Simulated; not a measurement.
# Co2Sb2, PBE +U: a self-consistent calculation at fixed positions

Program: an electronic-structure code (development build), plane waves with its own PAW datasets. The cell is a known structure type with other elements put in, at an estimated volume. It was generated, and needn't be a real material.

## Input

Lengths are in Å, energies in eV and positions fractional. Keys for the starting density, mixing and convergence are left out.

```yaml
crystal:
  lattice:
    - [5.46188032, 2.73094016, 2.73094016]
    - [2.73094016, 5.46188032, 2.73094016]
    - [2.73094016, 2.73094016, 5.46188032]
  atoms:
    - { symbol: Co, position: [0.0, 0.0, 0.0], spin: 4.0 }
    - { symbol: Co, position: [0.5, 0.5, 0.5], spin: 4.0 }
    - { symbol: Sb, position: [0.25, 0.25, 0.25] }
    - { symbol: Sb, position: [0.75, 0.75, 0.75] }
kpoints:
  mp_grid: { grid: [6, 6, 6], shift: [0.0, 0.0, 0.0] }
magnetization:
  spin_polarized: true
scf:
  occupations: { method: fermi_dirac }
hamiltonian:
  pseudopotentials: { kind: paw }
  xc: pbe
  hubbard:
    projectors: all-electron-ortho-atomic
    sites: [{ species: Co, l: d, u_eff: 1.92 }]
basis:
  ecutwfc: 420
```

## Result

- Free energy: -23217.5806 eV per cell, -5804.3951 eV per atom (its zero depends on the PAW datasets)
- Energy extrapolated to zero smearing: -23217.5347 eV per cell
- Valence electrons: 64
- k-points at the start of the run: 112 (the crystal's symmetry wasn't imposed)
- Spin: collinear
- Total spin moment of the cell: about 3.1 μB

Electrons near each atom are the smooth valence density's integral over a sphere (radii in Å: Co 1.39, Sb 1.40). The spheres may overlap, only waves up to 11 Å⁻¹ are summed, and the values aren't ionic charges. The spin moments are the program's own, from other spheres that don't overlap.

| Atom | Electrons | Spin moment, μB |
|---|---|---|
| Co 1 | 16.43 | 1.66 |
| Co 2 | 16.43 | 1.66 |
| Sb 3 | 13.10 | -0.07 |
| Sb 4 | 13.10 | -0.07 |

Long-wave Fourier components of the smooth valence density, as the integral over the cell of the density times exp(-iG·r), in electrons:

| h k l | d, Å | Re | Im |
|---|---|---|---|
| 0 1 1 | 3.153 | 7.34 | 0.00 |
| 1 0 1 | 3.153 | 7.35 | 0.00 |
| 1 1 0 | 3.153 | 7.35 | 0.00 |
| 2 2 2 | 3.153 | 7.35 | 0.00 |
| 1 1 2 | 2.731 | 40.2 | 0.00 |
| 1 2 1 | 2.731 | 40.2 | 0.00 |
| 2 1 1 | 2.731 | 39.9 | 0.00 |
| 3 2 3 | 1.931 | 29.8 | 0.00 |
| 3 3 2 | 1.931 | 29.8 | 0.00 |
| 0 1 -1 | 1.931 | 29.8 | 0.00 |
| 1 0 -1 | 1.931 | 29.8 | 0.00 |
| 1 -1 0 | 1.931 | 29.8 | 0.00 |
| 2 3 3 | 1.931 | 29.8 | 0.00 |
| 0 0 2 | 1.647 | 6.94 | 0.00 |

This state isn't known to be the ground state.
